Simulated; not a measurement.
# Tl6CdSi, PBE: a self-consistent calculation at fixed positions

Program: an electronic-structure code (development build), plane waves with its own PAW datasets. The cell is a known structure type with other elements put in, then strained and with its atoms displaced. It was generated, and needn't be a real material.

## Input

Lengths are in Å, energies in eV and positions fractional. Keys for the starting density, mixing and convergence are left out.

```yaml
crystal:
  lattice:
    - [-4.075141, 4.085829, 3.459139]
    - [4.074032, -4.078177, 3.448763]
    - [4.077235, 4.080271, -3.450076]
  atoms:
    - { symbol: Tl, position: [0.528249, 0.034824, 0.49301] }
    - { symbol: Tl, position: [0.019001, 0.526643, 0.500429] }
    - { symbol: Cd, position: [0.493931, 0.473281, 0.990705] }
    - { symbol: Si, position: [0.99341, 0.975746, 0.975975] }
    - { symbol: Tl, position: [0.926787, 0.93939, 0.310002] }
    - { symbol: Tl, position: [0.037121, 0.395903, 0.004278] }
    - { symbol: Tl, position: [0.591906, 0.651715, 0.657377] }
    - { symbol: Tl, position: [0.392307, 0.068502, 0.022688] }
kpoints:
  mp_grid: { grid: [4, 4, 3], shift: [0.0, 0.0, 0.0] }
magnetization:
  spin_polarized: false
scf:
  occupations: { method: methfessel_paxton, width: 0.0566 }
  lower_state_search: "off"
hamiltonian:
  pseudopotentials: { kind: paw }
  xc: pbe
basis:
  ecutwfc: 420
```

## Result

- Free energy: -77551.1425 eV per cell, -9693.8928 eV per atom (its zero depends on the PAW datasets)
- Energy extrapolated to zero smearing: -77551.1418 eV per cell
- Valence electrons: 102
- k-points at the start of the run: 26
- Spin: not polarised

Electrons near each atom are the smooth valence density's integral over a sphere (radii in Å: Tl 1.40, Cd 1.40, Si 1.40). The spheres may overlap, only waves up to 11 Å⁻¹ are summed, and the values aren't ionic charges.

| Atom | Electrons |
|---|---|
| Tl 1 | 11.22 |
| Tl 2 | 11.21 |
| Cd 3 | 18.86 |
| Si 4 | 3.67 |
| Tl 5 | 11.37 |
| Tl 6 | 11.30 |
| Tl 7 | 11.41 |
| Tl 8 | 11.48 |

Long-wave Fourier components of the smooth valence density, as its integral over the cell times exp(-iG·r), in electrons:

| h k l | d, Å | Re | Im |
|---|---|---|---|
| 0 0 1 | 5.771 | 10.6 | -1.80 |
| 1 -1 0 | 5.768 | 8.13 | -0.05 |
| 1 0 0 | 5.280 | -11.9 | 1.41 |
| 1 0 -1 | 5.271 | -9.96 | 0.37 |
| 0 1 0 | 5.269 | -9.70 | -1.34 |
| 0 1 -1 | 5.268 | -9.17 | -2.47 |
| 1 -1 1 | 4.083 | 15.1 | -3.58 |
| 1 -1 -1 | 4.076 | 20.9 | -5.53 |
| 1 1 -1 | 3.454 | 2.17 | -2.97 |
| 1 0 1 | 3.231 | -11.3 | -21.6 |
| 2 -1 0 | 3.230 | -18.4 | 19.9 |
| 0 1 1 | 3.226 | -14.9 | -25.4 |
| 2 -1 -1 | 3.226 | -19.2 | 26.0 |
| 0 1 -2 | 3.226 | -18.3 | -20.9 |

This state isn't known to be the ground state.
